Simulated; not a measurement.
# Fe4H4O12, PBE +U: a self-consistent calculation at fixed positions

Program: an electronic-structure code (development build), plane waves with its own PAW datasets. The cell is a known structure type with other elements put in, at an estimated volume. It was generated, and needn't be a real material.

## Input

Lengths are in Å, energies in eV and positions fractional. Keys for the starting density, mixing and convergence are left out.

```yaml
crystal:
  lattice:
    - [4.72300857, 0.0, 0.0]
    - [-4.72300857, 8.18050455, 0.0]
    - [-2.36150428, 1.36341709, 5.05547785]
  atoms:
    - { symbol: Fe, position: [0.0, 0.0, 0.0] }
    - { symbol: Fe, position: [0.0, 0.5, 0.0] }
    - { symbol: Fe, position: [0.5, 0.25, 0.5] }
    - { symbol: Fe, position: [0.5, 0.75, 0.5] }
    - { symbol: H, position: [0.25, 0.375, 0.75] }
    - { symbol: H, position: [0.25, 0.875, 0.75] }
    - { symbol: H, position: [0.75, 0.125, 0.25] }
    - { symbol: H, position: [0.75, 0.625, 0.25] }
    - { symbol: O, position: [0.5261, 0.375, 0.75] }
    - { symbol: O, position: [0.5261, 0.875, 0.75] }
    - { symbol: O, position: [0.25, 0.01305, 0.75] }
    - { symbol: O, position: [0.25, 0.51305, 0.75] }
    - { symbol: O, position: [0.9739, 0.23695, 0.75] }
    - { symbol: O, position: [0.9739, 0.73695, 0.75] }
    - { symbol: O, position: [0.4739, 0.125, 0.25] }
    - { symbol: O, position: [0.4739, 0.625, 0.25] }
    - { symbol: O, position: [0.75, 0.48695, 0.25] }
    - { symbol: O, position: [0.75, 0.98695, 0.25] }
    - { symbol: O, position: [0.0261, 0.26305, 0.25] }
    - { symbol: O, position: [0.0261, 0.76305, 0.25] }
kpoints:
  mp_grid: { grid: [5, 3, 4], shift: [0.0, 0.0, 0.0] }
magnetization:
  spin_polarized: true
scf:
  occupations: { method: gaussian, width: 0.0865 }
hamiltonian:
  pseudopotentials: { kind: paw }
  xc: pbe
  hubbard: { projectors: atomic, sites: [{ species: Fe, l: d, u_eff: 3.35 }] }
basis:
  ecutwfc: 420
```

## Result

- Free energy: -24762.1984 eV per cell, -1238.1099 eV per atom (its zero depends on the PAW datasets)
- Energy extrapolated to zero smearing: -24762.1809 eV per cell
- Valence electrons: 140
- k-points at the start of the run: 31
- Spin: collinear
- Total spin moment of the cell: about 12.0 μB

Electrons near each atom are the smooth valence density's integral over a sphere (radii in Å: Fe 1.40, H 0.66, O 0.95). The spheres may overlap, only waves up to 11 Å⁻¹ are summed, and the values aren't ionic charges. The spin moments are the program's own, from other spheres that don't overlap.

| Atom | Electrons | Spin moment, μB |
|---|---|---|
| Fe 1 | 15.08 | 3.75 |
| Fe 2 | 15.08 | 3.75 |
| Fe 3 | 15.08 | 3.75 |
| Fe 4 | 15.08 | 3.75 |
| H 5 | 0.75 | 0.01 |
| H 6 | 0.75 | 0.01 |
| H 7 | 0.75 | 0.01 |
| H 8 | 0.75 | 0.01 |
| O 9 | 5.49 | -0.21 |
| O 10 | 5.49 | -0.21 |
| O 11 | 5.50 | -0.21 |
| O 12 | 5.50 | -0.21 |
| O 13 | 5.50 | -0.21 |
| O 14 | 5.50 | -0.21 |
| O 15 | 5.49 | -0.21 |
| O 16 | 5.49 | -0.21 |
| O 17 | 5.50 | -0.21 |
| O 18 | 5.50 | -0.21 |
| O 19 | 5.50 | -0.21 |
| O 20 | 5.50 | -0.21 |

Long-wave Fourier components of the smooth valence density, as its integral over the cell times exp(-iG·r), in electrons:

| h k l | d, Å | Re | Im |
|---|---|---|---|
| 0 2 1 | 3.600 | 33.0 | 0.00 |
| 1 0 -1 | 3.600 | 33.0 | 0.00 |
| 1 -2 0 | 3.600 | 33.0 | 0.00 |
| 0 2 -1 | 2.781 | 55.4 | 0.00 |
| 1 0 1 | 2.781 | 55.4 | 0.00 |
| 1 -2 -2 | 2.781 | 55.4 | 0.00 |
| 0 0 2 | 2.528 | -7.34 | 0.00 |
| 1 2 0 | 2.361 | 21.3 | 0.00 |
| 1 -4 -1 | 2.361 | 21.3 | 0.00 |
| 2 -2 -1 | 2.361 | 21.3 | 0.00 |
| 1 2 -1 | 2.140 | -29.8 | 0.00 |
| 1 -4 0 | 2.140 | 29.8 | 0.00 |
| 1 2 1 | 2.140 | 29.8 | 0.00 |
| 1 -4 -2 | 2.140 | -29.8 | 0.00 |

This state isn't known to be the ground state.
